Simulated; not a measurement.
# Zr2P2, PBE: a self-consistent calculation at fixed positions

Program: an electronic-structure code (development build), plane waves with its own PAW datasets. The cell is a known structure type with other elements put in, then strained and with its atoms displaced. It was generated, and needn't be a real material.

## Input

Lengths are in Å, energies in eV and positions fractional. Keys for the starting density, mixing and convergence are left out.

```yaml
crystal:
  lattice:
    - [1.680493, 3.049427, -0.048488]
    - [-1.775883, 3.1045, -0.022077]
    - [-0.04418, -0.068151, 5.847921]
  atoms:
    - { symbol: Zr, position: [0.014403, 0.007163, 0.992383] }
    - { symbol: Zr, position: [0.94532, 0.016571, 0.511189] }
    - { symbol: P, position: [0.328277, 0.314582, 0.260093] }
    - { symbol: P, position: [0.665078, 0.673822, 0.74414] }
kpoints:
  mp_grid: { grid: [6, 6, 3], shift: [0.0, 0.5, 0.0] }
magnetization:
  spin_polarized: false
scf:
  occupations: { method: fermi_dirac }
  lower_state_search: "off"
hamiltonian:
  pseudopotentials: { kind: paw }
  xc: pbe
basis:
  ecutwfc: 420
```

## Result

- Free energy: -9881.9866 eV per cell, -2470.4966 eV per atom (its zero depends on the PAW datasets)
- Energy extrapolated to zero smearing: -9881.9546 eV per cell
- Valence electrons: 34
- k-points at the start of the run: 54
- Spin: not polarised

Electrons near each atom are the smooth valence density's integral over a sphere (radii in Å: Zr 1.40, P 1.39). The spheres may overlap, only waves up to 11 Å⁻¹ are summed, and the values aren't ionic charges.

| Atom | Electrons |
|---|---|
| Zr 1 | 10.56 |
| Zr 2 | 10.73 |
| P 3 | 5.19 |
| P 4 | 5.36 |

Long-wave Fourier components of the smooth valence density, as its integral over the cell times exp(-iG·r), in electrons:

| h k l | d, Å | Re | Im |
|---|---|---|---|
| 0 0 1 | 5.846 | -0.39 | 1.16 |
| 1 1 0 | 3.075 | 9.88 | 0.48 |
| 0 1 0 | 3.054 | 10.6 | -0.97 |
| 1 0 0 | 2.972 | 9.74 | 1.48 |
| 0 0 2 | 2.923 | 7.84 | -0.16 |
| 1 1 -1 | 2.748 | -2.23 | -2.81 |
| 0 1 1 | 2.709 | -2.52 | 0.88 |
| 0 1 -1 | 2.704 | 2.65 | -0.18 |
| 1 1 1 | 2.696 | 2.44 | -1.23 |
| 1 0 -1 | 2.676 | 2.88 | -2.75 |
| 1 0 1 | 2.623 | -2.02 | -1.57 |
| 1 1 -2 | 2.144 | 7.55 | 0.53 |
| 0 1 2 | 2.114 | 7.40 | -0.65 |
| 1 0 -2 | 2.111 | 6.90 | 1.06 |

This state isn't known to be the ground state.
